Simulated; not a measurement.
# Ni4Hg6Ge2, r2SCAN: a self-consistent calculation at fixed positions

Program: an electronic-structure code (development build), plane waves with its own PAW datasets. The cell is a known structure type with other elements put in, at an estimated volume. It was generated, and needn't be a real material.

## Input

Lengths are in Å, energies in eV and positions fractional. Keys for the starting density, mixing and convergence are left out.

```yaml
crystal:
  lattice:
    - [5.909703, 3.548027, 0.0]
    - [5.909703, -3.548027, 0.0]
    - [0.0, 0.0, -6.359283]
  atoms:
    - { symbol: Ni, position: [0.998, 0.306, 0.027] }
    - { symbol: Ni, position: [0.002, 0.694, 0.527] }
    - { symbol: Ni, position: [0.694, 0.002, 0.027] }
    - { symbol: Ni, position: [0.306, 0.998, 0.527] }
    - { symbol: Hg, position: [0.319, 0.681, 0.689] }
    - { symbol: Hg, position: [0.681, 0.319, 0.189] }
    - { symbol: Hg, position: [0.948, 0.336, 0.596] }
    - { symbol: Hg, position: [0.052, 0.664, 0.096] }
    - { symbol: Hg, position: [0.664, 0.052, 0.596] }
    - { symbol: Hg, position: [0.336, 0.948, 0.096] }
    - { symbol: Ge, position: [0.405, 0.595, 0.048] }
    - { symbol: Ge, position: [0.595, 0.405, 0.548] }
kpoints:
  mp_grid: { grid: [3, 3, 3], shift: [0.0, 0.0, 0.0] }
magnetization:
  spin_polarized: false
scf:
  occupations: { method: fermi_dirac }
  lower_state_search: "off"
hamiltonian:
  pseudopotentials: { kind: paw }
  xc: r2scan
basis:
  ecutwfc: 500
```

## Result

- Free energy: -114938.6361 eV per cell, -9578.2197 eV per atom (its zero depends on the PAW datasets)
- Energy extrapolated to zero smearing: -114938.4650 eV per cell
- Valence electrons: 220
- k-points at the start of the run: 8
- Spin: not polarised

Electrons near each atom are the smooth valence density's integral over a sphere (radii in Å: Ni 1.38, Hg 1.40, Ge 1.40). The spheres may overlap, only waves up to 11 Å⁻¹ are summed, and the values aren't ionic charges.

| Atom | Electrons |
|---|---|
| Ni 1 | 17.42 |
| Ni 2 | 17.42 |
| Ni 3 | 17.42 |
| Ni 4 | 17.42 |
| Hg 5 | 19.14 |
| Hg 6 | 19.14 |
| Hg 7 | 18.80 |
| Hg 8 | 18.80 |
| Hg 9 | 18.80 |
| Hg 10 | 18.80 |
| Ge 11 | 13.99 |
| Ge 12 | 13.99 |

Long-wave Fourier components of the smooth valence density, as its integral over the cell times exp(-iG·r), in electrons:

| h k l | d, Å | Re | Im |
|---|---|---|---|
| 0 1 0 | 6.084 | 1.63 | 0.00 |
| 1 0 0 | 6.084 | 1.63 | 0.00 |
| 1 1 0 | 5.910 | 22.9 | 0.00 |
| 0 1 1 | 4.396 | -6.61 | 2.91 |
| 0 1 -1 | 4.396 | 6.61 | 2.91 |
| 1 0 1 | 4.396 | 6.61 | -2.91 |
| 1 0 -1 | 4.396 | -6.61 | -2.91 |
| 1 -1 0 | 3.548 | -74.2 | 0.00 |
| 2 1 0 | 3.445 | -77.3 | 0.00 |
| 1 2 0 | 3.445 | -77.3 | 0.00 |
| 0 0 2 | 3.180 | 68.9 | -97.0 |
| 1 -1 1 | 3.098 | -22.7 | 33.9 |
| 1 -1 -1 | 3.098 | 22.7 | 33.9 |
| 0 2 0 | 3.042 | 5.47 | 0.00 |

This state isn't known to be the ground state.
